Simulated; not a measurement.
# Os2B2, PBE with spin-orbit coupling: a self-consistent calculation at fixed positions

Program: an electronic-structure code (development build), plane waves with its own PAW datasets. The cell is a known structure type with other elements put in, at an estimated volume. It was generated, and needn't be a real material.

## Input

Lengths are in Å, energies in eV and positions fractional. Keys for the starting density, mixing and convergence are left out.

```yaml
crystal:
  lattice:
    - [3.09960486, 0.0, 0.0]
    - [1.54980193, -3.91874819, 0.0]
    - [0.0, 0.0, -3.14305231]
  atoms:
    - { symbol: Os, position: [0.146, 0.708, 0.75], spin: 2, spin_axis: [0.0, 0.0, -1.0] }
    - { symbol: Os, position: [0.854, 0.292, 0.25], spin: 2, spin_axis: [0.0, 0.0, -1.0] }
    - { symbol: B, position: [0.44, 0.12, 0.75] }
    - { symbol: B, position: [0.56, 0.88, 0.25] }
kpoints:
  mp_grid: { grid: [6, 5, 6], shift: [0.5, 0.5, 0.0] }
magnetization:
  noncollinear: true
  spin_orbit: true
scf:
  occupations: { method: fermi_dirac }
hamiltonian:
  pseudopotentials: { kind: paw_fr }
  xc: pbe
basis:
  ecutwfc: 420
```

## Result

- Free energy: -23138.1444 eV per cell, -5784.5361 eV per atom (its zero depends on the PAW datasets)
- Energy extrapolated to zero smearing: -23138.0941 eV per cell
- Valence electrons: 38
- k-points at the start of the run: 60
- Spin: spinor wavefunctions, with every site's spin moment under 0.01 μB

Electrons near each atom are the smooth valence density's integral over a sphere (radii in Å: Os 1.40, B 1.15). The spheres may overlap, only waves up to 11 Å⁻¹ are summed, and the values aren't ionic charges.

| Atom | Electrons |
|---|---|
| Os 1 | 15.40 |
| Os 2 | 15.40 |
| B 3 | 3.49 |
| B 4 | 3.49 |

Long-wave Fourier components of the smooth valence density, as the integral over the cell of the density times exp(-iG·r), in electrons:

| h k l | d, Å | Re | Im |
|---|---|---|---|
| 0 1 0 | 3.919 | -3.15 | 0.00 |
| 1 0 0 | 2.882 | 8.20 | 0.00 |
| 1 1 0 | 2.882 | 8.21 | 0.00 |
| 0 1 1 | 2.452 | -12.5 | 0.00 |
| 0 1 -1 | 2.452 | 12.5 | 0.00 |
| 1 0 1 | 2.124 | 9.50 | 0.00 |
| 1 0 -1 | 2.124 | -9.50 | 0.00 |
| 1 1 1 | 2.124 | -9.50 | 0.00 |
| 1 1 -1 | 2.124 | 9.50 | 0.00 |
| 1 -1 0 | 1.998 | -9.83 | 0.00 |
| 1 2 0 | 1.998 | -9.84 | 0.00 |
| 0 2 0 | 1.959 | -8.43 | 0.00 |
| 1 -1 1 | 1.686 | 3.01 | 0.00 |
| 1 -1 -1 | 1.686 | -3.01 | 0.00 |

This state isn't known to be the ground state.
